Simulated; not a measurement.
# H7Mo6, r2SCAN: a self-consistent calculation at fixed positions

Program: an electronic-structure code (development build), plane waves with its own PAW datasets. The cell is a known structure type with other elements put in, at an estimated volume. It was generated, and needn't be a real material.

## Input

Lengths are in Å, energies in eV and positions fractional. Keys for the starting density, mixing and convergence are left out.

```yaml
crystal:
  lattice:
    - [4.38365486, 0.0, 0.0]
    - [-2.19182743, 3.79635882, 0.0]
    - [-2.19182743, 1.26544962, 7.8830896]
  atoms:
    - { symbol: H, position: [0.0, 0.0, 0.0] }
    - { symbol: Mo, position: [0.448, 0.552, 0.344] }
    - { symbol: Mo, position: [0.552, 0.448, 0.656] }
    - { symbol: H, position: [0.0095, 0.41, 0.609] }
    - { symbol: H, position: [0.59, 0.9905, 0.609] }
    - { symbol: H, position: [0.0095, 0.9905, 0.609] }
    - { symbol: H, position: [0.41, 0.0095, 0.391] }
    - { symbol: H, position: [0.9905, 0.59, 0.391] }
    - { symbol: H, position: [0.9905, 0.0095, 0.391] }
    - { symbol: Mo, position: [0.346, 0.654, 0.038] }
    - { symbol: Mo, position: [0.654, 0.346, 0.962] }
    - { symbol: Mo, position: [0.167, 0.833, 0.501] }
    - { symbol: Mo, position: [0.833, 0.167, 0.499] }
kpoints:
  mp_grid: { grid: [5, 5, 3], shift: [0.5, 0.5, 0.5] }
magnetization:
  spin_polarized: false
scf:
  occupations: { method: fermi_dirac }
  lower_state_search: "off"
hamiltonian:
  pseudopotentials: { kind: paw }
  xc: r2scan
basis:
  ecutwfc: 500
```

## Result

- Free energy: -29896.5921 eV per cell, -2299.7379 eV per atom (its zero depends on the PAW datasets)
- Energy extrapolated to zero smearing: -29896.4774 eV per cell
- Valence electrons: 91
- k-points at the start of the run: 24
- Spin: not polarised

Electrons near each atom are the smooth valence density's integral over a sphere (radii in Å: H 0.66, Mo 1.40). The spheres may overlap, only waves up to 11 Å⁻¹ are summed, and the values aren't ionic charges.

| Atom | Electrons |
|---|---|
| H 1 | 0.53 |
| Mo 2 | 13.01 |
| Mo 3 | 13.01 |
| H 4 | 1.04 |
| H 5 | 1.04 |
| H 6 | 1.04 |
| H 7 | 1.04 |
| H 8 | 1.04 |
| H 9 | 1.04 |
| Mo 10 | 12.82 |
| Mo 11 | 12.82 |
| Mo 12 | 14.77 |
| Mo 13 | 14.77 |

Long-wave Fourier components of the smooth valence density, as its integral over the cell times exp(-iG·r), in electrons:

| h k l | d, Å | Re | Im |
|---|---|---|---|
| 0 0 1 | 7.883 | -18.3 | 0.00 |
| 0 0 2 | 3.942 | 31.4 | 0.00 |
| 1 0 0 | 3.748 | -16.4 | 0.00 |
| 1 -1 -1 | 3.748 | -16.4 | 0.00 |
| 0 1 0 | 3.748 | -16.4 | 0.00 |
| 1 0 -1 | 3.615 | -1.41 | 0.00 |
| 1 -1 0 | 3.615 | -1.41 | 0.00 |
| 0 1 1 | 3.615 | -1.41 | 0.00 |
| 1 0 1 | 3.195 | -17.3 | 0.00 |
| 0 1 -1 | 3.195 | -17.3 | 0.00 |
| 1 -1 -2 | 3.195 | -17.3 | 0.00 |
| 1 0 -2 | 2.961 | 7.19 | 0.00 |
| 0 1 2 | 2.961 | 7.19 | 0.00 |
| 1 -1 1 | 2.961 | 7.19 | 0.00 |

This state isn't known to be the ground state.
